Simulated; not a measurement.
# K, PBE: a self-consistent calculation at fixed positions

Program: an electronic-structure code (development build), plane waves with its own PAW datasets. The cell is a known structure type with other elements put in, then strained and with its atoms displaced. It was generated, and needn't be a real material.

## Input

Lengths are in Å, energies in eV and positions fractional. Keys for the starting density, mixing and convergence are left out.

```yaml
crystal:
  lattice:
    - [-2.669885, 2.6339, 2.671268]
    - [2.589452, -2.600808, 2.557744]
    - [2.65985, 2.590773, -2.638177]
  atoms:
    - { symbol: K, position: [0.037832, 0.030826, 0.036093] }
kpoints:
  mp_grid: { grid: [5, 5, 5], shift: [0.0, 0.5, 0.0] }
magnetization:
  spin_polarized: false
scf:
  occupations: { method: fermi_dirac }
  lower_state_search: "off"
hamiltonian:
  pseudopotentials: { kind: paw }
  xc: pbe
basis:
  ecutwfc: 420
```

## Result

- Free energy: -1537.7965 eV per cell, -1537.7965 eV per atom (its zero depends on the PAW datasets)
- Energy extrapolated to zero smearing: -1537.7839 eV per cell
- Valence electrons: 9
- k-points at the start of the run: 63
- Spin: not polarised

Electrons near each atom are the smooth valence density's integral over a sphere (radii in Å: K 1.40). The spheres may overlap, only waves up to 11 Å⁻¹ are summed, and the values aren't ionic charges.

| Atom | Electrons |
|---|---|
| K 1 | 7.80 |

Long-wave Fourier components of the smooth valence density, as its integral over the cell times exp(-iG·r), in electrons:

| h k l | d, Å | Re | Im |
|---|---|---|---|
| 1 0 -1 | 3.761 | 5.93 | -0.06 |
| 1 0 0 | 3.719 | 5.72 | -1.39 |
| 1 -1 0 | 3.709 | 5.87 | -0.26 |
| 0 0 1 | 3.696 | 5.72 | -1.32 |
| 0 1 -1 | 3.672 | 5.84 | 0.19 |
| 0 1 0 | 3.648 | 5.71 | -1.12 |
| 1 -1 -1 | 2.624 | 4.35 | 0.80 |
| 1 1 -1 | 2.613 | 4.32 | -0.90 |
| 1 -1 1 | 2.612 | 4.25 | -1.18 |
| 2 -1 -1 | 2.169 | 3.41 | -0.19 |
| 2 0 -1 | 2.168 | 3.31 | -0.84 |
| 2 -1 0 | 2.157 | 3.25 | -0.94 |
| 1 0 -2 | 2.154 | 3.30 | 0.72 |
| 1 1 -2 | 2.147 | 3.35 | 0.07 |

This state isn't known to be the ground state.
